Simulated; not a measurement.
# MoFeBa2Tl6, r2SCAN: a self-consistent calculation at fixed positions

Program: an electronic-structure code (development build), plane waves with its own PAW datasets. The cell is a known structure type with other elements put in, at an estimated volume. It was generated, and needn't be a real material.

## Input

Lengths are in Å, energies in eV and positions fractional. Keys for the starting density, mixing and convergence are left out.

```yaml
crystal:
  lattice:
    - [-3.562664, 3.562664, 5.030074]
    - [3.562664, -3.562664, 5.030074]
    - [3.562664, 3.562664, -5.030074]
  atoms:
    - { symbol: Mo, position: [0.0, 0.0, 0.0] }
    - { symbol: Fe, position: [0.5, 0.5, 0.0] }
    - { symbol: Ba, position: [0.75, 0.25, 0.5] }
    - { symbol: Ba, position: [0.25, 0.75, 0.5] }
    - { symbol: Tl, position: [0.24, 0.238, 0.478] }
    - { symbol: Tl, position: [0.238, 0.76, 0.998] }
    - { symbol: Tl, position: [0.76, 0.762, 0.522] }
    - { symbol: Tl, position: [0.762, 0.24, 0.002] }
    - { symbol: Tl, position: [0.236, 0.236, 0.0] }
    - { symbol: Tl, position: [0.764, 0.764, 0.0] }
kpoints:
  mp_grid: { grid: [3, 3, 4], shift: [0.0, 0.0, 0.0] }
magnetization:
  spin_polarized: false
scf:
  occupations: { method: tetrahedron }
  lower_state_search: "off"
hamiltonian:
  pseudopotentials: { kind: paw }
  xc: r2scan
basis:
  ecutwfc: 500
```

## Result

- Free energy: -90129.4156 eV per cell, -9012.9416 eV per atom (its zero depends on the PAW datasets)
- Valence electrons: 128
- k-points at the start of the run: 19
- Spin: not polarised

Electrons near each atom are the smooth valence density's integral over a sphere (radii in Å: Mo 1.40, Fe 1.40, Ba 1.40, Tl 1.40). The spheres may overlap, only waves up to 11 Å⁻¹ are summed, and the values aren't ionic charges.

| Atom | Electrons |
|---|---|
| Mo 1 | 13.71 |
| Fe 2 | 15.68 |
| Ba 3 | 7.39 |
| Ba 4 | 7.39 |
| Tl 5 | 11.60 |
| Tl 6 | 11.59 |
| Tl 7 | 11.60 |
| Tl 8 | 11.59 |
| Tl 9 | 11.62 |
| Tl 10 | 11.62 |

Long-wave Fourier components of the smooth valence density, as its integral over the cell times exp(-iG·r), in electrons:

| h k l | d, Å | Re | Im |
|---|---|---|---|
| 0 1 0 | 5.815 | 2.09 | 0.00 |
| 0 1 -1 | 5.815 | 2.10 | 0.00 |
| 1 0 0 | 5.815 | 2.09 | 0.00 |
| 1 0 -1 | 5.815 | 2.10 | 0.00 |
| 1 -1 0 | 5.038 | 33.2 | 0.00 |
| 0 0 1 | 5.038 | 33.2 | 0.00 |
| 1 1 -1 | 5.030 | 33.3 | 0.00 |
| 1 -1 -1 | 3.563 | 14.6 | 0.00 |
| 1 -1 1 | 3.563 | 14.6 | 0.00 |
| 0 2 -1 | 3.560 | 14.7 | 0.00 |
| 1 1 -2 | 3.560 | 14.7 | 0.00 |
| 2 0 -1 | 3.560 | 14.7 | 0.00 |
| 1 1 0 | 3.560 | 14.7 | 0.00 |
| 0 1 1 | 3.038 | -4.66 | 0.00 |

This state isn't known to be the ground state.
